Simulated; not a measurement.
# Li2Mn2V2O8, a composed functional: a self-consistent calculation at fixed positions

Program: an electronic-structure code (development build), plane waves with its own PAW datasets. The cell is a known structure type with other elements put in, then strained and with its atoms displaced. It was generated, and needn't be a real material.

## Input

Lengths are in Å, energies in eV and positions fractional. Keys for the starting density, mixing and convergence are left out.

```yaml
crystal:
  lattice:
    - [2.868458, 4.502635, -0.016157]
    - [2.872032, -4.504991, 0.062093]
    - [-0.050709, 0.056955, -6.333955]
  atoms:
    - { symbol: Li, position: [0.670673, 0.339554, 0.75376] }
    - { symbol: Li, position: [0.334658, 0.663418, 0.251761] }
    - { symbol: Mn, position: [0.996144, 0.000394, 0.005715] }
    - { symbol: Mn, position: [0.997651, 0.000731, 0.499738] }
    - { symbol: V, position: [0.364281, 0.646142, 0.752126] }
    - { symbol: V, position: [0.640222, 0.356108, 0.249879] }
    - { symbol: O, position: [0.724679, 0.764623, 0.7514] }
    - { symbol: O, position: [0.2767, 0.230222, 0.250899] }
    - { symbol: O, position: [0.760872, 0.717883, 0.252146] }
    - { symbol: O, position: [0.236396, 0.274834, 0.743578] }
    - { symbol: O, position: [0.247309, 0.753458, 0.967681] }
    - { symbol: O, position: [0.749375, 0.241027, 0.469773] }
    - { symbol: O, position: [0.757213, 0.245525, 0.027062] }
    - { symbol: O, position: [0.248485, 0.753237, 0.536571] }
kpoints:
  mp_grid: { grid: [4, 4, 3], shift: [0.5, 0.0, 0.5] }
magnetization:
  spin_polarized: false
scf:
  occupations: { method: fermi_dirac }
  lower_state_search: "off"
hamiltonian:
  pseudopotentials: { kind: paw }
  xc: { exchange: pbe, correlation: pbe }
basis:
  ecutwfc: 420
```

## Result

- Free energy: -18576.5635 eV per cell, -1326.8974 eV per atom (its zero depends on the PAW datasets)
- Energy extrapolated to zero smearing: -18576.3445 eV per cell
- Valence electrons: 110
- k-points at the start of the run: 24
- Spin: not polarised

Electrons near each atom are the smooth valence density's integral over a sphere (radii in Å: Li 1.40, Mn 1.40, V 1.40, O 0.95). The spheres may overlap, only waves up to 11 Å⁻¹ are summed, and the values aren't ionic charges.

| Atom | Electrons |
|---|---|
| Li 1 | 3.26 |
| Li 2 | 3.16 |
| Mn 3 | 14.17 |
| Mn 4 | 14.20 |
| V 5 | 14.53 |
| V 6 | 14.37 |
| O 7 | 5.70 |
| O 8 | 5.69 |
| O 9 | 5.69 |
| O 10 | 5.66 |
| O 11 | 5.71 |
| O 12 | 5.67 |
| O 13 | 5.68 |
| O 14 | 5.69 |

Long-wave Fourier components of the smooth valence density, as its integral over the cell times exp(-iG·r), in electrons:

| h k l | d, Å | Re | Im |
|---|---|---|---|
| 0 0 1 | 6.333 | -0.07 | -0.09 |
| 0 1 0 | 4.842 | 10.0 | -0.02 |
| 1 0 0 | 4.839 | 8.94 | 0.73 |
| 1 -1 0 | 4.503 | 17.6 | 0.57 |
| 0 1 -1 | 3.890 | 15.4 | 0.61 |
| 1 0 -1 | 3.853 | -14.8 | 0.74 |
| 1 0 1 | 3.838 | 15.1 | -0.17 |
| 0 1 1 | 3.804 | -15.6 | -0.07 |
| 1 -1 1 | 3.701 | -19.9 | -0.42 |
| 1 -1 -1 | 3.640 | 19.1 | 0.79 |
| 0 0 2 | 3.166 | -0.87 | -0.56 |
| 1 1 0 | 2.870 | 39.6 | -0.37 |
| 0 1 -2 | 2.678 | 31.6 | 0.38 |
| 1 -2 0 | 2.661 | 34.5 | 0.56 |

This state isn't known to be the ground state.
